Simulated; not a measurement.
# Co2TaGaEu2Ag4In2, PBE: a self-consistent calculation at fixed positions

Program: an electronic-structure code (development build), plane waves with its own PAW datasets. The cell is a stack of two films. It was generated, and needn't be a real material.

## Input

Lengths are in Å, energies in eV and positions fractional. Keys for the starting density, mixing and convergence are left out.

```yaml
crystal:
  lattice:
    - [4.720863, 0.048453, 0.101048]
    - [2.402393, 3.828406, -0.003327]
    - [0.28919, -0.177957, 13.955901]
  atoms:
    - { symbol: Co, position: [0.99339, 0.753776, 0.079012] }
    - { symbol: Co, position: [0.650401, 0.406988, 0.187249] }
    - { symbol: Ta, position: [0.339316, 0.049186, 0.13534] }
    - { symbol: Ga, position: [0.648983, 0.406566, 0.018702] }
    - { symbol: Eu, position: [0.128789, 0.279428, 0.376886] }
    - { symbol: Eu, position: [0.472113, 0.607076, 0.74505] }
    - { symbol: Ag, position: [0.806995, 0.935486, 0.285667] }
    - { symbol: Ag, position: [0.127747, 0.279481, 0.653566] }
    - { symbol: Ag, position: [0.451577, 0.599948, 0.466195] }
    - { symbol: Ag, position: [0.806591, 0.954613, 0.8435] }
    - { symbol: In, position: [0.793916, 0.941063, 0.562862] }
    - { symbol: In, position: [0.148192, 0.268984, 0.931017] }
kpoints:
  mp_grid: { grid: [5, 5, 2], shift: [0.5, 0.5, 0.5] }
magnetization:
  spin_polarized: false
scf:
  occupations: { method: fermi_dirac }
  lower_state_search: "off"
hamiltonian:
  pseudopotentials: { kind: paw }
  xc: pbe
basis:
  ecutwfc: 420
```

## Result

- Free energy: -83043.2389 eV per cell, -6920.2699 eV per atom (its zero depends on the PAW datasets)
- Energy extrapolated to zero smearing: -83042.2883 eV per cell
- Valence electrons: 196
- k-points at the start of the run: 25
- Spin: not polarised

Electrons near each atom are the smooth valence density's integral over a sphere (radii in Å: Co 1.39, Ta 1.40, Ga 1.40, Eu 1.40, Ag 1.40, In 1.40). The spheres may overlap, only waves up to 11 Å⁻¹ are summed, and the values aren't ionic charges.

| Atom | Electrons |
|---|---|
| Co 1 | 16.50 |
| Co 2 | 16.72 |
| Ta 3 | 10.97 |
| Ga 4 | 12.23 |
| Eu 5 | 14.80 |
| Eu 6 | 14.79 |
| Ag 7 | 18.22 |
| Ag 8 | 18.14 |
| Ag 9 | 18.12 |
| Ag 10 | 18.14 |
| In 11 | 11.45 |
| In 12 | 11.59 |

Long-wave Fourier components of the smooth valence density, as its integral over the cell times exp(-iG·r), in electrons:

| h k l | d, Å | Re | Im |
|---|---|---|---|
| 0 0 1 | 13.942 | 6.99 | -10.5 |
| 0 0 2 | 6.971 | -4.05 | -9.55 |
| 0 0 3 | 4.647 | -4.31 | -11.7 |
| 1 1 0 | 4.049 | 9.82 | 9.47 |
| 1 0 0 | 3.969 | 6.30 | 16.9 |
| 1 1 1 | 3.911 | 9.48 | 3.15 |
| 1 0 1 | 3.869 | 19.1 | 16.4 |
| 1 1 -1 | 3.866 | -0.39 | 16.2 |
| 0 1 0 | 3.803 | -2.82 | -7.60 |
| 1 0 -1 | 3.768 | -4.92 | 12.8 |
| 0 1 -1 | 3.695 | 2.99 | -0.40 |
| 0 1 1 | 3.643 | 3.60 | -0.23 |
| 1 1 2 | 3.535 | -5.20 | -5.84 |
| 1 0 2 | 3.526 | -1.02 | -10.8 |

This state isn't known to be the ground state.
